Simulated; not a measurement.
# In2Nb2O8Se4Sb2Tl2, a composed functional: a self-consistent calculation at fixed positions

Program: an electronic-structure code (development build), plane waves with its own PAW datasets. The cell is a stack of two films. It was generated, and needn't be a real material.

## Input

Lengths are in Å, energies in eV and positions fractional. Keys for the starting density, mixing and convergence are left out.

```yaml
crystal:
  lattice:
    - [4.937735, 0.004852, 0.038871]
    - [-0.05336, -4.626683, -0.02637]
    - [0.145171, 0.103824, 18.426911]
  atoms:
    - { symbol: In, position: [0.427251, 0.874512, 0.11738] }
    - { symbol: In, position: [0.91487, 0.883095, 0.244474] }
    - { symbol: Nb, position: [0.433439, 0.370065, 0.305977] }
    - { symbol: Nb, position: [0.909606, 0.353997, 0.06736] }
    - { symbol: O, position: [0.095696, 0.657488, 0.143748] }
    - { symbol: O, position: [0.757796, 0.121233, 0.13343] }
    - { symbol: O, position: [0.263805, 0.123398, 0.223908] }
    - { symbol: O, position: [0.580042, 0.67306, 0.229542] }
    - { symbol: O, position: [0.610312, 0.590643, 0.036273] }
    - { symbol: O, position: [0.264885, 0.173633, 0.048057] }
    - { symbol: O, position: [0.723796, 0.161574, 0.330165] }
    - { symbol: O, position: [0.108241, 0.586412, 0.324858] }
    - { symbol: Se, position: [0.655837, 0.821293, 0.772255] }
    - { symbol: Se, position: [0.66175, 0.310416, 0.489914] }
    - { symbol: Se, position: [0.662489, 0.813715, 0.465872] }
    - { symbol: Se, position: [0.667307, 0.2735, 0.754467] }
    - { symbol: Sb, position: [0.140991, 0.798169, 0.621548] }
    - { symbol: Sb, position: [0.146266, 0.325812, 0.910007] }
    - { symbol: Tl, position: [0.672521, 0.309557, 0.620585] }
    - { symbol: Tl, position: [0.658607, 0.785831, 0.915621] }
kpoints:
  mp_grid: { grid: [4, 4, 1], shift: [0.5, 0.0, 0.0] }
magnetization:
  spin_polarized: false
scf:
  occupations: { method: fermi_dirac, width: 0.0226 }
  lower_state_search: "off"
hamiltonian:
  pseudopotentials: { kind: paw }
  xc: { exchange: r2scan, correlation: pbe }
basis:
  ecutwfc: 500
```

## Result

- Free energy: -82715.1757 eV per cell, -4135.7588 eV per atom (its zero depends on the PAW datasets)
- Energy extrapolated to zero smearing: -82715.1676 eV per cell
- Valence electrons: 220
- k-points at the start of the run: 8
- Spin: not polarised

Electrons near each atom are the smooth valence density's integral over a sphere (radii in Å: In 1.40, Nb 1.40, O 0.95, Se 1.40, Sb 1.40, Tl 1.40). The spheres may overlap, only waves up to 11 Å⁻¹ are summed, and the values aren't ionic charges.

| Atom | Electrons |
|---|---|
| In 1 | 11.76 |
| In 2 | 11.63 |
| Nb 3 | 11.71 |
| Nb 4 | 11.83 |
| O 5 | 5.72 |
| O 6 | 5.87 |
| O 7 | 5.69 |
| O 8 | 5.74 |
| O 9 | 5.73 |
| O 10 | 5.71 |
| O 11 | 5.78 |
| O 12 | 5.68 |
| Se 13 | 15.33 |
| Se 14 | 15.23 |
| Se 15 | 15.00 |
| Se 16 | 15.39 |
| Sb 17 | 12.85 |
| Sb 18 | 12.88 |
| Tl 19 | 11.39 |
| Tl 20 | 11.22 |

Long-wave Fourier components of the smooth valence density, as its integral over the cell times exp(-iG·r), in electrons:

| h k l | d, Å | Re | Im |
|---|---|---|---|
| 0 0 1 | 18.424 | 7.37 | -12.7 |
| 0 0 2 | 9.212 | -9.61 | -14.6 |
| 0 0 3 | 6.141 | -9.74 | -2.10 |
| 1 0 0 | 4.937 | -26.6 | 46.0 |
| 1 0 1 | 4.787 | -6.03 | -27.4 |
| 1 0 -1 | 4.750 | 30.2 | -12.7 |
| 0 1 0 | 4.626 | 1.40 | -2.31 |
| 0 0 4 | 4.606 | 13.2 | -8.64 |
| 0 1 -1 | 4.499 | -3.71 | 2.32 |
| 0 1 1 | 4.475 | 4.03 | -2.33 |
| 1 0 2 | 4.380 | -7.74 | -7.66 |
| 1 0 -2 | 4.323 | 9.86 | 9.09 |
| 0 1 -2 | 4.153 | -15.7 | 2.02 |
| 0 1 2 | 4.116 | -7.73 | -15.7 |

This state isn't known to be the ground state.
